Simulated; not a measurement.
# Li2Cu, a composed functional: a self-consistent calculation at fixed positions

Program: an electronic-structure code (development build), plane waves with its own PAW datasets. The cell is a known structure type with other elements put in, at an estimated volume. It was generated, and needn't be a real material.

## Input

Lengths are in Å, energies in eV and positions fractional. Keys for the starting density, mixing and convergence are left out.

```yaml
crystal:
  lattice:
    - [0.0, 2.825712, 0.0]
    - [2.825712, 0.0, 0.0]
    - [1.412856, 1.412856, -4.962848]
  atoms:
    - { symbol: Li, position: [0.34, 0.34, 0.32] }
    - { symbol: Li, position: [0.66, 0.66, 0.68] }
    - { symbol: Cu, position: [0.0, 0.0, 0.0] }
kpoints:
  mp_grid: { grid: [7, 7, 4], shift: [0.5, 0.5, 0.0] }
magnetization:
  spin_polarized: false
scf:
  occupations: { method: fermi_dirac }
  lower_state_search: "off"
hamiltonian:
  pseudopotentials: { kind: paw }
  xc: { exchange: { rpw86: 0.59, pbe: 0.41 }, correlation: pbe }
basis:
  ecutwfc: 420
```

## Result

- Free energy: -7052.9506 eV per cell, -2350.9835 eV per atom (its zero depends on the PAW datasets)
- Energy extrapolated to zero smearing: -7052.9305 eV per cell
- Valence electrons: 25
- k-points at the start of the run: 60
- Spin: not polarised

Electrons near each atom are the smooth valence density's integral over a sphere (radii in Å: Li 1.40, Cu 1.40). The spheres may overlap, only waves up to 11 Å⁻¹ are summed, and the values aren't ionic charges.

| Atom | Electrons |
|---|---|
| Li 1 | 2.95 |
| Li 2 | 2.95 |
| Cu 3 | 18.39 |

Long-wave Fourier components of the smooth valence density, as its integral over the cell times exp(-iG·r), in electrons:

| h k l | d, Å | Re | Im |
|---|---|---|---|
| 0 0 1 | 4.963 | 15.1 | 0.00 |
| 0 1 0 | 2.718 | 12.0 | 0.00 |
| 0 1 1 | 2.718 | 12.0 | 0.00 |
| 1 0 0 | 2.718 | 12.0 | 0.00 |
| 1 0 1 | 2.718 | 12.0 | 0.00 |
| 0 0 2 | 2.481 | 11.0 | 0.00 |
| 0 1 2 | 2.149 | 15.0 | 0.00 |
| 0 1 -1 | 2.149 | 15.0 | 0.00 |
| 1 0 2 | 2.149 | 15.0 | 0.00 |
| 1 0 -1 | 2.149 | 15.0 | 0.00 |
| 1 1 1 | 1.998 | 14.3 | 0.00 |
| 1 -1 0 | 1.998 | 14.3 | 0.00 |
| 1 1 0 | 1.853 | 9.44 | 0.00 |
| 1 1 2 | 1.853 | 9.44 | 0.00 |

This state isn't known to be the ground state.
